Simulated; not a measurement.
# Fe2O2Cl2, a composed functional: a self-consistent calculation at fixed positions

Program: an electronic-structure code (development build), plane waves with its own PAW datasets. The cell is strained, with displaced atoms. It was generated, and needn't be a real material.

## Input

Lengths are in Å, energies in eV and positions fractional. Keys for the starting density, mixing and convergence are left out.

```yaml
crystal:
  lattice:
    - [3.792695, 0.002965, -0.001121]
    - [0.006286, 8.08477, 0.014041]
    - [-0.000986, 0.005828, 3.350955]
  atoms:
    - { symbol: Fe, position: [0.969415, 0.096123, 0.498629], spin: 4.0 }
    - { symbol: Fe, position: [0.498966, 0.909618, 0.002107], spin: 4.0 }
    - { symbol: O, position: [0.998044, 0.900917, 0.023337] }
    - { symbol: O, position: [0.49871, 0.071968, 0.481508] }
    - { symbol: Cl, position: [0.987692, 0.303548, 0.04087] }
    - { symbol: Cl, position: [0.466762, 0.697703, 0.51698] }
kpoints:
  mp_grid: { grid: [5, 3, 5], shift: [0, 0, 0] }
magnetization:
  spin_polarized: true
scf:
  occupations: { method: gaussian, width: 0.0658 }
hamiltonian:
  pseudopotentials: { kind: paw }
  xc: { exchange: pbesol, correlation: pbesol, exx: { coeff: 0.442 } }
basis:
  ecutwfc: 420
```

## Result

- Free energy: -12202.1167 eV per cell, -2033.6861 eV per atom (its zero depends on the PAW datasets)
- Energy extrapolated to zero smearing: -12202.1167 eV per cell
- Valence electrons: 58
- k-points at the start of the run: 38
- Spin: collinear
- Total spin moment of the cell: about 10.0 μB

Electrons near each atom are the smooth valence density's integral over a sphere (radii in Å: Fe 1.40, O 0.95, Cl 1.28). The spheres may overlap, only waves up to 11 Å⁻¹ are summed, and the values aren't ionic charges. The spin moments are the program's own, from other spheres that don't overlap.

| Atom | Electrons | Spin moment, μB |
|---|---|---|
| Fe 1 | 15.63 | 3.92 |
| Fe 2 | 15.69 | 4.03 |
| O 3 | 5.76 | 0.42 |
| O 4 | 5.84 | 0.34 |
| Cl 5 | 6.28 | 0.18 |
| Cl 6 | 6.28 | 0.20 |

Long-wave Fourier components of the smooth valence density, as its integral over the cell times exp(-iG·r), in electrons:

| h k l | d, Å | Re | Im |
|---|---|---|---|
| 0 1 0 | 8.085 | 30.5 | 0.49 |
| 0 2 0 | 4.042 | 6.99 | 0.52 |
| 1 0 0 | 3.793 | -0.17 | 1.74 |
| 1 1 0 | 3.436 | 1.51 | -13.7 |
| 1 -1 0 | 3.432 | -3.26 | 17.7 |
| 0 0 1 | 3.351 | -0.16 | -2.14 |
| 0 1 1 | 3.099 | -1.28 | 9.15 |
| 0 1 -1 | 3.092 | 0.93 | 11.3 |
| 1 2 0 | 2.768 | -0.69 | -7.27 |
| 1 -2 0 | 2.764 | -3.45 | 9.34 |
| 0 3 0 | 2.695 | 0.69 | 0.11 |
| 0 2 1 | 2.584 | 0.37 | 28.6 |
| 0 2 -1 | 2.575 | -1.24 | 29.0 |
| 1 0 -1 | 2.512 | -6.98 | -0.16 |

This state isn't known to be the ground state.
